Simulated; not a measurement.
# Ca4I4, r2SCAN with spin-orbit coupling: a self-consistent calculation at fixed positions

Program: an electronic-structure code (development build), plane waves with its own PAW datasets. The cell is a known structure type with other elements put in, then strained and with its atoms displaced. It was generated, and needn't be a real material.

## Input

Lengths are in Å, energies in eV and positions fractional. Keys for the starting density, mixing and convergence are left out.

```yaml
crystal:
  lattice:
    - [4.834986, -0.041193, -0.003909]
    - [-2.453167, 4.232793, -0.014368]
    - [-0.012777, -0.061607, 16.562183]
  atoms:
    - { symbol: Ca, position: [0.006114, 0.002354, 0.248315] }
    - { symbol: Ca, position: [0.002241, 0.995911, 0.749835] }
    - { symbol: Ca, position: [0.321006, 0.676679, 0.001012] }
    - { symbol: Ca, position: [0.682134, 0.344631, 0.497647] }
    - { symbol: I, position: [0.323716, 0.672213, 0.807172] }
    - { symbol: I, position: [0.685104, 0.331095, 0.310126] }
    - { symbol: I, position: [0.012125, 0.989096, 0.437496] }
    - { symbol: I, position: [0.963415, 0.980798, 0.942422] }
kpoints:
  mp_grid: { grid: [4, 4, 1], shift: [0.0, 0.5, 0.0] }
magnetization:
  noncollinear: true
  spin_orbit: true
scf:
  occupations: { method: fermi_dirac }
hamiltonian:
  pseudopotentials: { kind: paw_fr }
  xc: r2scan
basis:
  ecutwfc: 500
```

## Result

- Free energy: -37354.7780 eV per cell, -4669.3473 eV per atom (its zero depends on the PAW datasets)
- Energy extrapolated to zero smearing: -37354.6897 eV per cell
- Valence electrons: 108
- k-points at the start of the run: 8
- Spin: spinor wavefunctions, with every site's spin moment under 0.01 μB

Electrons near each atom are the smooth valence density's integral over a sphere (radii in Å: Ca 1.40, I 1.40). The spheres may overlap, only waves up to 11 Å⁻¹ are summed, and the values aren't ionic charges.

| Atom | Electrons |
|---|---|
| Ca 1 | 8.40 |
| Ca 2 | 8.41 |
| Ca 3 | 8.41 |
| Ca 4 | 8.41 |
| I 5 | 15.26 |
| I 6 | 15.27 |
| I 7 | 15.27 |
| I 8 | 15.27 |

Long-wave Fourier components of the smooth valence density, as its integral over the cell times exp(-iG·r), in electrons:

| h k l | d, Å | Re | Im |
|---|---|---|---|
| 0 0 1 | 16.562 | -0.01 | -0.57 |
| 0 0 2 | 8.281 | -0.42 | 42.2 |
| 0 0 3 | 5.521 | 1.33 | -1.79 |
| 1 -1 0 | 4.224 | 16.1 | -1.11 |
| 0 1 0 | 4.212 | 20.1 | 3.11 |
| 1 0 0 | 4.162 | 22.2 | 1.93 |
| 0 0 4 | 4.141 | 31.2 | 0.62 |
| 1 -1 1 | 4.095 | -20.2 | 21.6 |
| 1 -1 -1 | 4.091 | 19.9 | 21.5 |
| 0 1 -1 | 4.089 | 22.3 | 20.6 |
| 0 1 1 | 4.074 | -20.0 | 20.3 |
| 1 0 -1 | 4.042 | -20.0 | -16.0 |
| 1 0 1 | 4.032 | 19.3 | -18.0 |
| 1 -1 2 | 3.766 | 8.14 | 5.95 |

This state isn't known to be the ground state.
